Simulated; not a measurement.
# Pb2AsSbO4Cl2, PBE: a self-consistent calculation at fixed positions

Program: an electronic-structure code (development build), plane waves with its own PAW datasets. The cell is a crystal's, with a point defect. It was generated, and needn't be a real material.

## Input

Lengths are in Å, energies in eV and positions fractional. Keys for the starting density, mixing and convergence are left out.

```yaml
crystal:
  lattice:
    - [5.840399, -0.059873, 0.190521]
    - [2.985624, -6.00622, 0.256682]
    - [-0.185251, 0.143638, -5.463268]
  atoms:
    - { symbol: Pb, position: [0.388104, 0.233402, 0.710498] }
    - { symbol: Pb, position: [0.597816, 0.762528, 0.276478] }
    - { symbol: As, position: [0.053498, 0.80603, 0.705852] }
    - { symbol: Sb, position: [0.961151, 0.132777, 0.224489] }
    - { symbol: O, position: [0.232259, 0.988633, 0.029129] }
    - { symbol: O, position: [0.770277, 0.99432, 0.493962] }
    - { symbol: O, position: [0.755457, 0.004836, 0.992577] }
    - { symbol: O, position: [0.233385, 0.011697, 0.518899] }
    - { symbol: Cl, position: [0.755207, 0.48778, 0.732574] }
    - { symbol: Cl, position: [0.258389, 0.519595, 0.262881] }
kpoints:
  mp_grid: { grid: [4, 3, 4], shift: [0.0, 0.0, 0.0] }
magnetization:
  spin_polarized: false
scf:
  occupations: { method: fermi_dirac }
  lower_state_search: "off"
hamiltonian:
  pseudopotentials: { kind: paw }
  xc: pbe
basis:
  ecutwfc: 420
```

## Result

- Free energy: -39581.9529 eV per cell, -3958.1953 eV per atom (its zero depends on the PAW datasets)
- Energy extrapolated to zero smearing: -39581.9510 eV per cell
- Valence electrons: 96
- k-points at the start of the run: 26
- Spin: not polarised

Electrons near each atom are the smooth valence density's integral over a sphere (radii in Å: Pb 1.40, As 1.40, Sb 1.40, O 0.95, Cl 1.28). The spheres may overlap, only waves up to 11 Å⁻¹ are summed, and the values aren't ionic charges.

| Atom | Electrons |
|---|---|
| Pb 1 | 11.86 |
| Pb 2 | 11.86 |
| As 3 | 13.62 |
| Sb 4 | 13.56 |
| O 5 | 5.75 |
| O 6 | 5.63 |
| O 7 | 5.57 |
| O 8 | 5.64 |
| Cl 9 | 6.17 |
| Cl 10 | 6.18 |

Long-wave Fourier components of the smooth valence density, as its integral over the cell times exp(-iG·r), in electrons:

| h k l | d, Å | Re | Im |
|---|---|---|---|
| 0 1 0 | 5.969 | 25.6 | 3.21 |
| 0 0 1 | 5.449 | -7.15 | -0.32 |
| 1 1 0 | 5.277 | 6.48 | 2.02 |
| 1 0 0 | 5.201 | 8.33 | -1.87 |
| 0 1 -1 | 4.133 | -0.75 | 0.28 |
| 1 1 -1 | 3.957 | 21.2 | -0.26 |
| 0 1 1 | 3.924 | 1.88 | -6.23 |
| 1 0 -1 | 3.831 | -6.33 | 0.80 |
| 1 0 1 | 3.697 | 8.60 | 3.10 |
| 1 1 1 | 3.643 | -15.6 | -6.17 |
| 1 2 0 | 3.316 | 6.94 | 0.51 |
| 1 -1 0 | 3.259 | 14.2 | -1.76 |
| 0 2 0 | 2.985 | 1.53 | -2.97 |
| 1 2 -1 | 2.940 | 35.3 | 2.15 |

This state isn't known to be the ground state.
